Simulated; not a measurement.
# SrCd2Sb2, a composed functional: a self-consistent calculation at fixed positions

Program: an electronic-structure code (development build), plane waves with its own PAW datasets. The cell is strained, with displaced atoms. It was generated, and needn't be a real material.

## Input

Lengths are in Å, energies in eV and positions fractional. Keys for the starting density, mixing and convergence are left out.

```yaml
crystal:
  lattice:
    - [2.280809, 3.985204, 0.013981]
    - [-2.295298, 3.99357, 0.010088]
    - [0.006467, 0.023083, 7.625363]
  atoms:
    - { symbol: Sr, position: [0.997744, 0.975581, 0.003001] }
    - { symbol: Cd, position: [0.353519, 0.309836, 0.635676] }
    - { symbol: Cd, position: [0.668558, 0.680102, 0.367625] }
    - { symbol: Sb, position: [0.317664, 0.369486, 0.256041] }
    - { symbol: Sb, position: [0.673874, 0.678633, 0.753618] }
kpoints:
  mp_grid: { grid: [5, 5, 3], shift: [0.0, 0.0, 0.0] }
magnetization:
  spin_polarized: false
scf:
  occupations: { method: fermi_dirac }
  lower_state_search: "off"
hamiltonian:
  pseudopotentials: { kind: paw }
  xc: { exchange: { b88: 0.14, pbe: 0.86 }, correlation: pbe }
basis:
  ecutwfc: 420
```

## Result

- Free energy: -33037.0817 eV per cell, -6607.4163 eV per atom (its zero depends on the PAW datasets)
- Energy extrapolated to zero smearing: -33037.0781 eV per cell
- Valence electrons: 80
- k-points at the start of the run: 38
- Spin: not polarised

Electrons near each atom are the smooth valence density's integral over a sphere (radii in Å: Sr 1.40, Cd 1.40, Sb 1.40). The spheres may overlap, only waves up to 11 Å⁻¹ are summed, and the values aren't ionic charges.

| Atom | Electrons |
|---|---|
| Sr 1 | 8.08 |
| Cd 2 | 18.81 |
| Cd 3 | 18.81 |
| Sb 4 | 13.31 |
| Sb 5 | 13.31 |

Long-wave Fourier components of the smooth valence density, as its integral over the cell times exp(-iG·r), in electrons:

| h k l | d, Å | Re | Im |
|---|---|---|---|
| 0 0 1 | 7.625 | -16.4 | 0.11 |
| 1 1 0 | 3.989 | -22.0 | 3.04 |
| 0 1 0 | 3.976 | -18.6 | 2.42 |
| 1 0 0 | 3.963 | -20.6 | 1.02 |
| 0 0 2 | 3.813 | -18.8 | 1.14 |
| 1 1 1 | 3.544 | 15.2 | -1.53 |
| 0 1 1 | 3.528 | 17.2 | 4.34 |
| 1 1 -1 | 3.526 | 17.2 | 1.87 |
| 0 1 -1 | 3.523 | 9.51 | -1.59 |
| 1 0 1 | 3.523 | 16.5 | -2.29 |
| 1 0 -1 | 3.510 | 15.9 | 1.66 |
| 1 1 2 | 2.765 | 34.6 | -2.29 |
| 0 1 2 | 2.754 | -8.52 | -1.77 |
| 1 0 2 | 2.754 | -7.81 | 1.40 |

This state isn't known to be the ground state.
